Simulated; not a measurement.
# Se2K3NaO8, r2SCAN: a self-consistent calculation at fixed positions

Program: an electronic-structure code (development build), plane waves with its own PAW datasets. The cell is a known structure type with other elements put in, at an estimated volume, with no exact symmetry. It was generated, and needn't be a real material.

## Input

Lengths are in Å, energies in eV and positions fractional. Keys for the starting density, mixing and convergence are left out.

```yaml
crystal:
  lattice:
    - [5.75638079, 0.01153082, 0.01738246]
    - [-2.86820475, 5.00702517, 0.01387286]
    - [0.02222711, 0.03331687, 7.32390726]
  atoms:
    - { symbol: Se, position: [0.32048, 0.672181, 0.270118] }
    - { symbol: Se, position: [0.665312, 0.325768, 0.753996] }
    - { symbol: K, position: [0.341995, 0.673974, 0.826349] }
    - { symbol: K, position: [0.701836, 0.350759, 0.176105] }
    - { symbol: K, position: [0.0093, 0.031456, 0.475954] }
    - { symbol: Na, position: [0.991146, 0.004151, 0.012797] }
    - { symbol: O, position: [0.31061, 0.658854, 0.488013] }
    - { symbol: O, position: [0.669732, 0.313637, 0.496532] }
    - { symbol: O, position: [0.171069, 0.355335, 0.223778] }
    - { symbol: O, position: [0.609874, 0.779008, 0.216425] }
    - { symbol: O, position: [0.152219, 0.794531, 0.209637] }
    - { symbol: O, position: [0.369226, 0.185887, 0.830326] }
    - { symbol: O, position: [0.801062, 0.624354, 0.819393] }
    - { symbol: O, position: [0.796349, 0.169972, 0.830062] }
kpoints:
  mp_grid: { grid: [4, 4, 3], shift: [0.0, 0.0, 0.5] }
magnetization:
  spin_polarized: false
scf:
  occupations: { method: fermi_dirac }
  lower_state_search: "off"
hamiltonian:
  pseudopotentials: { kind: paw }
  xc: r2scan
basis:
  ecutwfc: 500
```

## Result

- Free energy: -21618.4427 eV per cell, -1544.1745 eV per atom (its zero depends on the PAW datasets)
- Energy extrapolated to zero smearing: -21618.4427 eV per cell
- Valence electrons: 116
- k-points at the start of the run: 26
- Spin: not polarised

Electrons near each atom are the smooth valence density's integral over a sphere (radii in Å: Se 1.40, K 1.40, Na 1.40, O 0.95). The spheres may overlap, only waves up to 11 Å⁻¹ are summed, and the values aren't ionic charges.

| Atom | Electrons |
|---|---|
| Se 1 | 19.88 |
| Se 2 | 18.79 |
| K 3 | 7.88 |
| K 4 | 7.93 |
| K 5 | 7.86 |
| Na 6 | 8.41 |
| O 7 | 5.91 |
| O 8 | 5.57 |
| O 9 | 5.90 |
| O 10 | 6.04 |
| O 11 | 6.03 |
| O 12 | 5.93 |
| O 13 | 5.92 |
| O 14 | 6.00 |

Long-wave Fourier components of the smooth valence density, as its integral over the cell times exp(-iG·r), in electrons:

| h k l | d, Å | Re | Im |
|---|---|---|---|
| 0 0 1 | 7.324 | 6.10 | -3.99 |
| 0 1 0 | 5.013 | -10.2 | -1.25 |
| 1 0 0 | 5.000 | -7.13 | 0.58 |
| 1 -1 0 | 4.983 | -12.1 | 1.19 |
| 0 1 1 | 4.154 | 27.3 | -0.10 |
| 1 0 1 | 4.149 | -19.1 | -1.00 |
| 1 -1 1 | 4.121 | 27.1 | -4.06 |
| 0 1 -1 | 4.119 | -18.5 | -2.40 |
| 1 -1 -1 | 4.119 | -16.2 | -2.87 |
| 1 0 -1 | 4.111 | 26.5 | 10.0 |
| 0 0 2 | 3.662 | -29.3 | 11.4 |
| 0 1 2 | 2.970 | 18.7 | -3.63 |
| 1 0 2 | 2.968 | 22.2 | -2.70 |
| 1 -1 2 | 2.952 | 14.9 | -0.71 |

This state isn't known to be the ground state.
